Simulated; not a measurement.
# MnRh2Sn, PBEsol: a self-consistent calculation at fixed positions

Program: an electronic-structure code (development build), plane waves with its own PAW datasets. The cell matches entry 1522970 of the Crystallography Open Database, at 0.985 times its volume per atom.

## Input

Lengths are in Å, energies in eV and positions fractional. Keys for the starting density, mixing and convergence are left out.

```yaml
crystal:
  lattice:
    - [0.0, 3.109973, 3.109973]
    - [3.109973, 0.0, 3.109973]
    - [3.109973, 3.109973, 0.0]
  atoms:
    - { symbol: Mn, position: [0.0, 0.0, 0.0] }
    - { symbol: Rh, position: [0.25, 0.25, 0.25] }
    - { symbol: Rh, position: [0.75, 0.75, 0.75] }
    - { symbol: Sn, position: [0.5, 0.5, 0.5] }
kpoints:
  mp_grid: { grid: [5, 5, 5], shift: [0.0, 0.0, 0.0] }
magnetization:
  spin_polarized: false
scf:
  occupations: { method: gaussian, width: 0.06 }
  lower_state_search: "off"
hamiltonian:
  pseudopotentials: { kind: paw }
  xc: pbesol
basis:
  ecutwfc: 420
```

## Result

- Free energy: -22495.6293 eV per cell, -5623.9073 eV per atom (its zero depends on the PAW datasets)
- Energy extrapolated to zero smearing: -22495.6183 eV per cell
- Valence electrons: 63
- k-points at the start of the run: 10
- Spin: not polarised

Electrons near each atom are the smooth valence density's integral over a sphere (radii in Å: Mn 1.40, Rh 1.40, Sn 1.40). The spheres may overlap, only waves up to 11 Å⁻¹ are summed, and the values aren't ionic charges.

| Atom | Electrons |
|---|---|
| Mn 1 | 14.49 |
| Rh 2 | 16.37 |
| Rh 3 | 16.37 |
| Sn 4 | 12.55 |

Long-wave Fourier components of the smooth valence density, as its integral over the cell times exp(-iG·r), in electrons:

| h k l | d, Å | Re | Im |
|---|---|---|---|
| 0 0 1 | 3.591 | 2.13 | 0.00 |
| 0 1 0 | 3.591 | 2.13 | 0.00 |
| 1 0 0 | 3.591 | 2.13 | 0.00 |
| 1 1 1 | 3.591 | 2.13 | 0.00 |
| 0 1 1 | 3.110 | -3.06 | 0.00 |
| 1 0 1 | 3.110 | -3.06 | 0.00 |
| 1 1 0 | 3.110 | -3.06 | 0.00 |
| 0 1 -1 | 2.199 | 29.3 | 0.00 |
| 1 0 -1 | 2.199 | 29.3 | 0.00 |
| 1 1 2 | 2.199 | 29.3 | 0.00 |
| 1 2 1 | 2.199 | 29.3 | 0.00 |
| 1 -1 0 | 2.199 | 29.3 | 0.00 |
| 2 1 1 | 2.199 | 29.3 | 0.00 |
| 0 1 2 | 1.875 | 2.20 | 0.00 |

This state isn't known to be the ground state.
